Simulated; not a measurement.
# MoF6Rb2K, r2SCAN: a self-consistent calculation at fixed positions

Program: an electronic-structure code (development build), plane waves with its own PAW datasets. The cell is a slab in vacuum. It was generated, and needn't be a real material.

## Input

Lengths are in Å, energies in eV and positions fractional. Keys for the starting density, mixing and convergence are left out.

```yaml
crystal:
  lattice:
    - [6.355783, 0.0, 0.0]
    - [3.178727, 5.504084, 0.0]
    - [0.0, 0.0, 12.606297]
  atoms:
    - { symbol: Mo, position: [0.043791, 0.033805, 0.044983], spin: 2.0 }
    - { symbol: F, position: [0.894944, 0.310928, 0.138931] }
    - { symbol: F, position: [0.340357, 0.865276, 0.124088] }
    - { symbol: F, position: [0.493966, 0.085865, 0.366779] }
    - { symbol: F, position: [0.063076, 0.536829, 0.37814] }
    - { symbol: F, position: [0.499739, 0.518954, 0.373] }
    - { symbol: F, position: [0.884847, 0.886143, 0.136546] }
    - { symbol: Rb, position: [0.371226, 0.366823, 0.145989] }
    - { symbol: Rb, position: [0.038581, 0.056676, 0.34227] }
    - { symbol: K, position: [0.714248, 0.709263, 0.247133] }
kpoints:
  mp_grid: { grid: [3, 3, 1], shift: [0.0, 0.0, 0.0] }
magnetization:
  spin_polarized: true
scf:
  occupations: { method: gaussian, width: 0.0481 }
hamiltonian:
  pseudopotentials: { kind: paw }
  xc: r2scan
basis:
  ecutwfc: 500
```

## Result

- Free energy: -17925.3297 eV per cell, -1792.5330 eV per atom (its zero depends on the PAW datasets)
- Energy extrapolated to zero smearing: -17925.3243 eV per cell
- Valence electrons: 83
- k-points at the start of the run: 5
- Spin: collinear
- Total spin moment of the cell: about 3.0 μB

Electrons near each atom are the smooth valence density's integral over a sphere (radii in Å: Mo 1.40, F 0.96, Rb 1.40, K 1.40). The spheres may overlap, only waves up to 11 Å⁻¹ are summed, and the values aren't ionic charges. The spin moments are the program's own, from other spheres that don't overlap.

| Atom | Electrons | Spin moment, μB |
|---|---|---|
| Mo 1 | 12.69 | 1.67 |
| F 2 | 6.75 | 0.05 |
| F 3 | 6.75 | 0.06 |
| F 4 | 6.58 | -0.26 |
| F 5 | 6.56 | -0.33 |
| F 6 | 6.54 | -0.36 |
| F 7 | 6.74 | 0.11 |
| Rb 8 | 7.43 | 0.01 |
| Rb 9 | 7.43 | 0.00 |
| K 10 | 7.91 | 0.00 |

Long-wave Fourier components of the smooth valence density, as its integral over the cell times exp(-iG·r), in electrons:

| h k l | d, Å | Re | Im |
|---|---|---|---|
| 0 0 1 | 12.606 | 12.3 | -56.6 |
| 0 0 2 | 6.303 | -5.06 | -6.50 |
| 1 1 0 | 5.505 | 8.08 | -5.52 |
| 0 1 0 | 5.504 | 10.5 | -0.73 |
| 1 0 0 | 5.504 | 10.5 | -2.54 |
| 1 1 1 | 5.045 | 9.51 | -8.42 |
| 1 1 -1 | 5.045 | 14.1 | -7.33 |
| 0 1 1 | 5.044 | 16.1 | -3.60 |
| 0 1 -1 | 5.044 | 12.8 | 2.05 |
| 1 0 1 | 5.044 | 14.2 | -4.07 |
| 1 0 -1 | 5.044 | 11.1 | 1.60 |
| 0 0 3 | 4.202 | 5.39 | -28.0 |
| 1 1 2 | 4.146 | 4.96 | -9.61 |
| 1 1 -2 | 4.146 | 16.5 | 7.00 |

This state isn't known to be the ground state.
